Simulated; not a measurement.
# Cd2Au2Se4Cs2, Hartree-Fock: a self-consistent calculation at fixed positions

Program: an electronic-structure code (development build), plane waves with its own PAW datasets. The cell is a known structure type with other elements put in, then strained and with its atoms displaced. It was generated, and needn't be a real material.

## Input

Lengths are in Å, energies in eV and positions fractional. Keys for the starting density, mixing and convergence are left out.

```yaml
crystal:
  lattice:
    - [6.677419, -0.099925, -0.040491]
    - [3.445377, -7.347814, 0.132765]
    - [0.037131, 0.131442, -6.10693]
  atoms:
    - { symbol: Cd, position: [0.735163, 0.025125, 0.498312] }
    - { symbol: Cd, position: [0.258208, 0.003025, 0.482306] }
    - { symbol: Au, position: [0.555397, 0.001337, 0.046807] }
    - { symbol: Au, position: [0.991312, 0.994704, 0.020225] }
    - { symbol: Se, position: [0.609268, 0.801035, 0.729381] }
    - { symbol: Se, position: [0.882523, 0.195253, 0.754934] }
    - { symbol: Se, position: [0.399054, 0.204462, 0.288155] }
    - { symbol: Se, position: [0.095168, 0.797489, 0.306199] }
    - { symbol: Cs, position: [0.244624, 0.508275, 0.760906] }
    - { symbol: Cs, position: [0.722734, 0.490141, 0.227011] }
kpoints:
  mp_grid: { grid: [2, 2, 2], shift: [0, 0, 0] }
magnetization:
  spin_polarized: false
scf:
  occupations: { method: fermi_dirac }
hamiltonian:
  pseudopotentials: { kind: paw }
  xc: hf
basis:
  ecutwfc: 420
```

## Result

The hybrid ran on the mesh above. Its free energy and density were then corrected to a 3×3×3 mesh, by adding the change that a PBE run showed between the two meshes.

- Free energy: -75367.0842 eV per cell, -7536.7084 eV per atom (its zero depends on the PAW datasets)
- Valence electrons: 160
- k-points at the start of the run: 8
- Spin: not polarised

Electrons near each atom are the smooth valence density's integral over a sphere (radii in Å: Cd 1.40, Au 1.40, Se 1.40, Cs 1.40). The spheres may overlap, only waves up to 11 Å⁻¹ are summed, and the values aren't ionic charges.

| Atom | Electrons |
|---|---|
| Cd 1 | 18.89 |
| Cd 2 | 18.73 |
| Au 3 | 18.40 |
| Au 4 | 18.22 |
| Se 5 | 15.23 |
| Se 6 | 15.44 |
| Se 7 | 15.85 |
| Se 8 | 15.39 |
| Cs 9 | 6.66 |
| Cs 10 | 6.66 |

Long-wave Fourier components of the smooth valence density, as its integral over the cell times exp(-iG·r), in electrons:

| h k l | d, Å | Re | Im |
|---|---|---|---|
| 0 1 0 | 7.290 | 75.4 | -2.76 |
| 1 1 0 | 6.139 | 2.86 | 10.8 |
| 0 0 1 | 6.102 | -11.4 | -7.78 |
| 1 0 0 | 6.001 | -2.67 | 8.65 |
| 0 1 -1 | 4.781 | -5.54 | 6.99 |
| 0 1 1 | 4.584 | -7.79 | -7.29 |
| 1 0 1 | 4.343 | -18.0 | 12.6 |
| 1 1 -1 | 4.341 | -16.6 | -0.61 |
| 1 1 1 | 4.315 | 21.4 | 4.03 |
| 1 0 -1 | 4.218 | 25.8 | 6.48 |
| 1 2 0 | 3.986 | 2.34 | 5.06 |
| 1 -1 0 | 3.874 | -3.19 | 4.00 |
| 0 2 0 | 3.645 | 24.8 | -4.68 |
| 1 2 -1 | 3.380 | -52.0 | -2.77 |

This state isn't known to be the ground state.
